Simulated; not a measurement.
# TeWO6Sr2, r2SCAN: a self-consistent calculation at fixed positions

Program: an electronic-structure code (development build), plane waves with its own PAW datasets. The cell is a known structure type with other elements put in, at an estimated volume. It was generated, and needn't be a real material.

## Input

Lengths are in Å, energies in eV and positions fractional. Keys for the starting density, mixing and convergence are left out.

```yaml
crystal:
  lattice:
    - [0.0, 4.111638, 4.111638]
    - [4.111638, 0.0, 4.111638]
    - [4.111638, 4.111638, 0.0]
  atoms:
    - { symbol: Te, position: [0.5, 0.5, 0.5] }
    - { symbol: W, position: [0.0, 0.0, 0.0] }
    - { symbol: O, position: [0.725, 0.275, 0.275] }
    - { symbol: O, position: [0.275, 0.725, 0.275] }
    - { symbol: O, position: [0.275, 0.725, 0.725] }
    - { symbol: O, position: [0.725, 0.275, 0.725] }
    - { symbol: O, position: [0.275, 0.275, 0.725] }
    - { symbol: O, position: [0.725, 0.725, 0.275] }
    - { symbol: Sr, position: [0.25, 0.25, 0.25] }
    - { symbol: Sr, position: [0.75, 0.75, 0.75] }
kpoints:
  mp_grid: { grid: [4, 4, 4], shift: [0.0, 0.0, 0.0] }
magnetization:
  spin_polarized: false
scf:
  occupations: { method: gaussian, width: 0.1395 }
  lower_state_search: "off"
hamiltonian:
  pseudopotentials: { kind: paw }
  xc: r2scan
basis:
  ecutwfc: 500
```

## Result

- Free energy: -27913.9111 eV per cell, -2791.3911 eV per atom (its zero depends on the PAW datasets)
- Energy extrapolated to zero smearing: -27913.8609 eV per cell
- Valence electrons: 86
- k-points at the start of the run: 8
- Spin: not polarised

Electrons near each atom are the smooth valence density's integral over a sphere (radii in Å: Te 1.40, W 1.40, O 0.95, Sr 1.40). The spheres may overlap, only waves up to 11 Å⁻¹ are summed, and the values aren't ionic charges.

| Atom | Electrons |
|---|---|
| Te 1 | 16.17 |
| W 2 | 12.26 |
| O 3 | 5.83 |
| O 4 | 5.83 |
| O 5 | 5.83 |
| O 6 | 5.83 |
| O 7 | 5.83 |
| O 8 | 5.83 |
| Sr 9 | 7.96 |
| Sr 10 | 7.96 |

Long-wave Fourier components of the smooth valence density, as its integral over the cell times exp(-iG·r), in electrons:

| h k l | d, Å | Re | Im |
|---|---|---|---|
| 0 0 1 | 4.748 | -6.77 | 0.00 |
| 0 1 0 | 4.748 | -6.77 | 0.00 |
| 1 0 0 | 4.748 | -6.77 | 0.00 |
| 1 1 1 | 4.748 | -6.77 | 0.00 |
| 0 1 1 | 4.112 | 19.5 | 0.00 |
| 1 0 1 | 4.112 | 19.5 | 0.00 |
| 1 1 0 | 4.112 | 19.5 | 0.00 |
| 0 1 -1 | 2.907 | 16.8 | 0.00 |
| 1 0 -1 | 2.907 | 16.8 | 0.00 |
| 1 1 2 | 2.907 | 16.8 | 0.00 |
| 1 -1 0 | 2.907 | 16.8 | 0.00 |
| 1 2 1 | 2.907 | 16.8 | 0.00 |
| 2 1 1 | 2.907 | 16.8 | 0.00 |
| 0 1 2 | 2.479 | -0.76 | 0.00 |

This state isn't known to be the ground state.
